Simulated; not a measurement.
# Cd2Ge2Li4S8, a composed functional: a self-consistent calculation at fixed positions

Program: an electronic-structure code (development build), plane waves with its own PAW datasets. The cell is a slab in vacuum. It was generated, and needn't be a real material.

## Input

Lengths are in Å, energies in eV and positions fractional. Keys for the starting density, mixing and convergence are left out.

```yaml
crystal:
  lattice:
    - [7.84615, 0.0, 0.0]
    - [-0.055227, -6.41894, 0.0]
    - [0.0, 0.0, 21.73214886]
  atoms:
    - { symbol: Cd, position: [0.010417, 0.363697, 0.45497142] }
    - { symbol: Cd, position: [0.509008, 0.859126, 0.5427252] }
    - { symbol: Ge, position: [0.512017, 0.40711, 0.43905118] }
    - { symbol: Ge, position: [0.960829, 0.887685, 0.55954768] }
    - { symbol: Li, position: [0.761435, 0.867426, 0.40379552] }
    - { symbol: Li, position: [0.735742, 0.392442, 0.59654644] }
    - { symbol: Li, position: [0.221027, 0.898483, 0.40494414] }
    - { symbol: Li, position: [0.254917, 0.424204, 0.60756093] }
    - { symbol: S, position: [0.996493, 0.749409, 0.45077763] }
    - { symbol: S, position: [0.528545, 0.250981, 0.54795801] }
    - { symbol: S, position: [0.729547, 0.29508, 0.39379111] }
    - { symbol: S, position: [0.715914, 0.7962, 0.60887439] }
    - { symbol: S, position: [0.250414, 0.246047, 0.39112561] }
    - { symbol: S, position: [0.241408, 0.812419, 0.60638074] }
    - { symbol: S, position: [0.481358, 0.678486, 0.44857947] }
    - { symbol: S, position: [0.036918, 0.158087, 0.54479886] }
kpoints:
  mp_grid: { grid: [3, 3, 1], shift: [0.5, 0.0, 0.0] }
magnetization:
  spin_polarized: false
scf:
  occupations: { method: fermi_dirac }
  lower_state_search: "off"
hamiltonian:
  pseudopotentials: { kind: paw }
  xc: { exchange: { b88: 0.34, pbe: 0.66 }, correlation: pbe }
efield:
  axis: 3
  dipole_correction: true
basis:
  ecutwfc: 420
```

## Result

- Free energy: -33168.5806 eV per cell, -2073.0363 eV per atom (its zero depends on the PAW datasets)
- Energy extrapolated to zero smearing: -33168.5804 eV per cell
- Valence electrons: 128
- k-points at the start of the run: 5
- Spin: not polarised

Electrons near each atom are the smooth valence density's integral over a sphere (radii in Å: Cd 1.40, Ge 1.40, Li 1.40, S 1.32). The spheres may overlap, only waves up to 11 Å⁻¹ are summed, and the values aren't ionic charges.

| Atom | Electrons |
|---|---|
| Cd 1 | 18.86 |
| Cd 2 | 19.06 |
| Ge 3 | 13.86 |
| Ge 4 | 13.51 |
| Li 5 | 2.62 |
| Li 6 | 2.75 |
| Li 7 | 2.89 |
| Li 8 | 2.42 |
| S 9 | 5.38 |
| S 10 | 5.35 |
| S 11 | 5.42 |
| S 12 | 5.46 |
| S 13 | 5.30 |
| S 14 | 5.25 |
| S 15 | 6.08 |
| S 16 | 5.86 |

Long-wave Fourier components of the smooth valence density, as the integral over the cell of the density times exp(-iG·r), in electrons:

| h k l | d, Å | Re | Im |
|---|---|---|---|
| 0 0 1 | 21.732 | -114 | -0.50 |
| 0 0 2 | 10.866 | 79.5 | 0.98 |
| 1 0 0 | 7.846 | -1.66 | 2.90 |
| 1 0 1 | 7.380 | -0.12 | -4.23 |
| 1 0 -1 | 7.380 | 2.68 | -1.41 |
| 0 0 3 | 7.244 | -36.5 | -1.36 |
| 0 1 0 | 6.419 | 0.89 | 1.98 |
| 1 0 2 | 6.361 | 2.22 | 5.57 |
| 1 0 -2 | 6.361 | -2.97 | -0.60 |
| 0 1 1 | 6.156 | -17.0 | 11.7 |
| 0 1 -1 | 6.156 | 15.6 | -15.5 |
| 0 1 2 | 5.527 | 26.9 | -23.5 |
| 0 1 -2 | 5.527 | -26.1 | 26.8 |
| 0 0 4 | 5.433 | -0.88 | 1.43 |

This state isn't known to be the ground state.
